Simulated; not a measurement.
# SbKF6Cs2, PBE0: a self-consistent calculation at fixed positions

Program: an electronic-structure code (development build), plane waves with its own PAW datasets. The cell is a known structure type with other elements put in, then strained and with its atoms displaced. It was generated, and needn't be a real material.

## Input

Lengths are in Å, energies in eV and positions fractional. Keys for the starting density, mixing and convergence are left out.

```yaml
crystal:
  lattice:
    - [0.020698, 4.8673, 4.718456]
    - [4.867151, -0.014699, 4.753854]
    - [4.809901, 4.845448, 0.04255]
  atoms:
    - { symbol: Sb, position: [0.999959, 0.998314, 0.00645] }
    - { symbol: K, position: [0.495581, 0.518283, 0.484648] }
    - { symbol: F, position: [0.749918, 0.21718, 0.264865] }
    - { symbol: F, position: [0.241854, 0.772124, 0.232249] }
    - { symbol: F, position: [0.220931, 0.748807, 0.787202] }
    - { symbol: F, position: [0.765793, 0.238595, 0.751897] }
    - { symbol: F, position: [0.251961, 0.245816, 0.766841] }
    - { symbol: F, position: [0.774993, 0.763722, 0.222013] }
    - { symbol: Cs, position: [0.254866, 0.246741, 0.243541] }
    - { symbol: Cs, position: [0.754826, 0.766647, 0.744723] }
kpoints:
  mp_grid: { grid: [2, 2, 2], shift: [0, 0, 0] }
magnetization:
  spin_polarized: false
scf:
  occupations: { method: fermi_dirac, width: 0.037 }
hamiltonian:
  pseudopotentials: { kind: paw }
  xc: pbe0
basis:
  ecutwfc: 420
```

## Result

The hybrid ran on the mesh above. Its free energy and density were then corrected to a 3×3×4 mesh, by adding the change that a PBE run showed between the two meshes.

- Free energy: -24234.6161 eV per cell, -2423.4616 eV per atom (its zero depends on the PAW datasets)
- Valence electrons: 84
- k-points at the start of the run: 8
- Spin: not polarised

Electrons near each atom are the smooth valence density's integral over a sphere (radii in Å: Sb 1.40, K 1.40, F 0.96, Cs 1.40). The spheres may overlap, only waves up to 11 Å⁻¹ are summed, and the values aren't ionic charges.

| Atom | Electrons |
|---|---|
| Sb 1 | 12.64 |
| K 2 | 7.92 |
| F 3 | 6.70 |
| F 4 | 6.71 |
| F 5 | 6.70 |
| F 6 | 6.69 |
| F 7 | 6.70 |
| F 8 | 6.72 |
| Cs 9 | 6.68 |
| Cs 10 | 6.68 |

Long-wave Fourier components of the smooth valence density, as its integral over the cell times exp(-iG·r), in electrons:

| h k l | d, Å | Re | Im |
|---|---|---|---|
| 0 1 0 | 5.585 | 9.11 | 0.88 |
| 1 1 1 | 5.563 | 5.25 | -0.39 |
| 1 0 0 | 5.529 | 7.96 | -0.21 |
| 0 0 1 | 5.497 | 8.47 | -1.13 |
| 1 0 1 | 4.864 | 20.2 | -1.61 |
| 0 1 1 | 4.828 | 20.4 | 0.59 |
| 1 1 0 | 4.714 | 20.1 | 3.61 |
| 1 -1 0 | 3.439 | 11.3 | 0.24 |
| 1 1 2 | 3.413 | 11.0 | 0.42 |
| 1 2 1 | 3.401 | 11.1 | -2.24 |
| 2 1 1 | 3.388 | 10.9 | 3.22 |
| 0 1 -1 | 3.382 | 10.6 | 3.57 |
| 1 0 -1 | 3.346 | 11.4 | -2.95 |
| 1 -1 1 | 2.932 | 3.43 | -2.02 |

This state isn't known to be the ground state.
